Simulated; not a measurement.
# S4GeBCd, r2SCAN: a self-consistent calculation at fixed positions

Program: an electronic-structure code (development build), plane waves with its own PAW datasets. The cell is a known structure type with other elements put in, at an estimated volume. It was generated, and needn't be a real material.

## Input

Lengths are in Å, energies in eV and positions fractional. Keys for the starting density, mixing and convergence are left out.

```yaml
crystal:
  lattice:
    - [3.773999, 0.0, 0.0]
    - [-1.886999, 3.268379, 0.0]
    - [0.0, 0.0, 12.2667]
  atoms:
    - { symbol: S, position: [0.0, 0.0, 0.342] }
    - { symbol: S, position: [0.3333, 0.6667, 0.102] }
    - { symbol: Ge, position: [0.3333, 0.6667, 0.286] }
    - { symbol: B, position: [0.3333, 0.6667, 0.804] }
    - { symbol: Cd, position: [0.0, 0.0, 0.537] }
    - { symbol: S, position: [0.6667, 0.3333, 0.923] }
    - { symbol: S, position: [0.3333, 0.6667, 0.611] }
kpoints:
  mp_grid: { grid: [6, 6, 2], shift: [0.0, 0.0, 0.0] }
magnetization:
  spin_polarized: false
scf:
  occupations: { method: fermi_dirac }
  lower_state_search: "off"
hamiltonian:
  pseudopotentials: { kind: paw }
  xc: r2scan
basis:
  ecutwfc: 500
```

## Result

- Free energy: -16346.2610 eV per cell, -2335.1801 eV per atom (its zero depends on the PAW datasets)
- Energy extrapolated to zero smearing: -16346.2077 eV per cell
- Valence electrons: 61
- k-points at the start of the run: 26
- Spin: not polarised

Electrons near each atom are the smooth valence density's integral over a sphere (radii in Å: S 1.32, Ge 1.40, B 1.15, Cd 1.40). The spheres may overlap, only waves up to 11 Å⁻¹ are summed, and the values aren't ionic charges.

| Atom | Electrons |
|---|---|
| S 1 | 5.59 |
| S 2 | 5.09 |
| Ge 3 | 13.27 |
| B 4 | 1.90 |
| Cd 5 | 19.12 |
| S 6 | 4.84 |
| S 7 | 5.54 |

Long-wave Fourier components of the smooth valence density, as its integral over the cell times exp(-iG·r), in electrons:

| h k l | d, Å | Re | Im |
|---|---|---|---|
| 0 0 1 | 12.267 | -18.7 | -7.96 |
| 0 0 2 | 6.133 | 6.03 | -2.29 |
| 0 0 3 | 4.089 | -2.11 | 20.7 |
| 0 1 0 | 3.268 | 7.11 | 12.5 |
| 1 0 0 | 3.268 | 7.11 | -12.5 |
| 1 -1 0 | 3.268 | 7.10 | 12.5 |
| 0 1 1 | 3.158 | -7.02 | 0.66 |
| 0 1 -1 | 3.158 | -23.7 | -8.00 |
| 1 0 1 | 3.158 | -23.7 | 8.00 |
| 1 0 -1 | 3.158 | -7.02 | -0.66 |
| 1 -1 1 | 3.158 | -7.02 | 0.67 |
| 1 -1 -1 | 3.158 | -23.7 | -8.00 |
| 0 0 4 | 3.067 | 6.45 | -21.7 |
| 0 1 2 | 2.884 | 15.8 | -12.8 |

This state isn't known to be the ground state.
